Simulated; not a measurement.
# V2Ca6N6, PBE: a self-consistent calculation at fixed positions

Program: an electronic-structure code (development build), plane waves with its own PAW datasets. The cell is a slab in vacuum. It was generated, and needn't be a real material.

## Input

Lengths are in Å, energies in eV and positions fractional. Keys for the starting density, mixing and convergence are left out.

```yaml
crystal:
  lattice:
    - [6.725034, 0.0, 0.0]
    - [-0.009061, 5.15091, 0.0]
    - [0.0, 0.0, 18.876983]
  atoms:
    - { symbol: V, position: [0.816192, 0.251607, 0.020799] }
    - { symbol: V, position: [0.278705, 0.748063, 0.160853] }
    - { symbol: Ca, position: [0.507456, 0.238583, 0.226672] }
    - { symbol: Ca, position: [0.75655, 0.736431, 0.303321] }
    - { symbol: Ca, position: [0.006321, 0.243155, 0.206683] }
    - { symbol: Ca, position: [0.260723, 0.740705, 0.326929] }
    - { symbol: Ca, position: [0.358262, 0.250979, 0.05532] }
    - { symbol: Ca, position: [0.732855, 0.746498, 0.12397] }
    - { symbol: "N", position: [0.782575, 0.233987, 0.311166] }
    - { symbol: "N", position: [0.486019, 0.741783, 0.22224] }
    - { symbol: "N", position: [0.349023, 0.74807, 0.066439] }
    - { symbol: "N", position: [0.740301, 0.244751, 0.114242] }
    - { symbol: "N", position: [0.03504, 0.747073, 0.201385] }
    - { symbol: "N", position: [0.234355, 0.236723, 0.330526] }
kpoints:
  mp_grid: { grid: [3, 4, 1], shift: [0.5, 0.5, 0.0] }
magnetization:
  spin_polarized: false
scf:
  occupations: { method: fermi_dirac }
  lower_state_search: "off"
hamiltonian:
  pseudopotentials: { kind: paw }
  xc: pbe
basis:
  ecutwfc: 420
```

## Result

- Free energy: -19031.6876 eV per cell, -1359.4063 eV per atom (its zero depends on the PAW datasets)
- Energy extrapolated to zero smearing: -19031.4839 eV per cell
- Valence electrons: 116
- k-points at the start of the run: 6
- Spin: not polarised

Electrons near each atom are the smooth valence density's integral over a sphere (radii in Å: V 1.40, Ca 1.40, N 1.02). The spheres may overlap, only waves up to 11 Å⁻¹ are summed, and the values aren't ionic charges.

| Atom | Electrons |
|---|---|
| V 1 | 12.12 |
| V 2 | 13.36 |
| Ca 3 | 8.56 |
| Ca 4 | 8.49 |
| Ca 5 | 8.53 |
| Ca 6 | 8.43 |
| Ca 7 | 8.39 |
| Ca 8 | 8.50 |
| N 9 | 4.48 |
| N 10 | 4.89 |
| N 11 | 4.69 |
| N 12 | 4.77 |
| N 13 | 4.82 |
| N 14 | 4.40 |

Long-wave Fourier components of the smooth valence density, as its integral over the cell times exp(-iG·r), in electrons:

| h k l | d, Å | Re | Im |
|---|---|---|---|
| 0 0 1 | 18.877 | 38.3 | -83.8 |
| 0 0 2 | 9.438 | -26.3 | -29.0 |
| 1 0 0 | 6.725 | -5.66 | 0.38 |
| 1 0 1 | 6.335 | -7.49 | 9.59 |
| 1 0 -1 | 6.335 | -0.11 | 1.31 |
| 0 0 3 | 6.292 | 5.15 | 0.61 |
| 1 0 2 | 5.477 | 0.09 | 11.4 |
| 1 0 -2 | 5.477 | -0.14 | 1.61 |
| 0 1 0 | 5.151 | -0.01 | -0.24 |
| 0 1 1 | 4.969 | 8.42 | -8.52 |
| 0 1 -1 | 4.969 | -8.70 | -8.24 |
| 0 0 4 | 4.719 | 3.89 | -15.4 |
| 1 0 3 | 4.595 | 0.17 | 10.4 |
| 1 0 -3 | 4.595 | 1.42 | 3.62 |

This state isn't known to be the ground state.
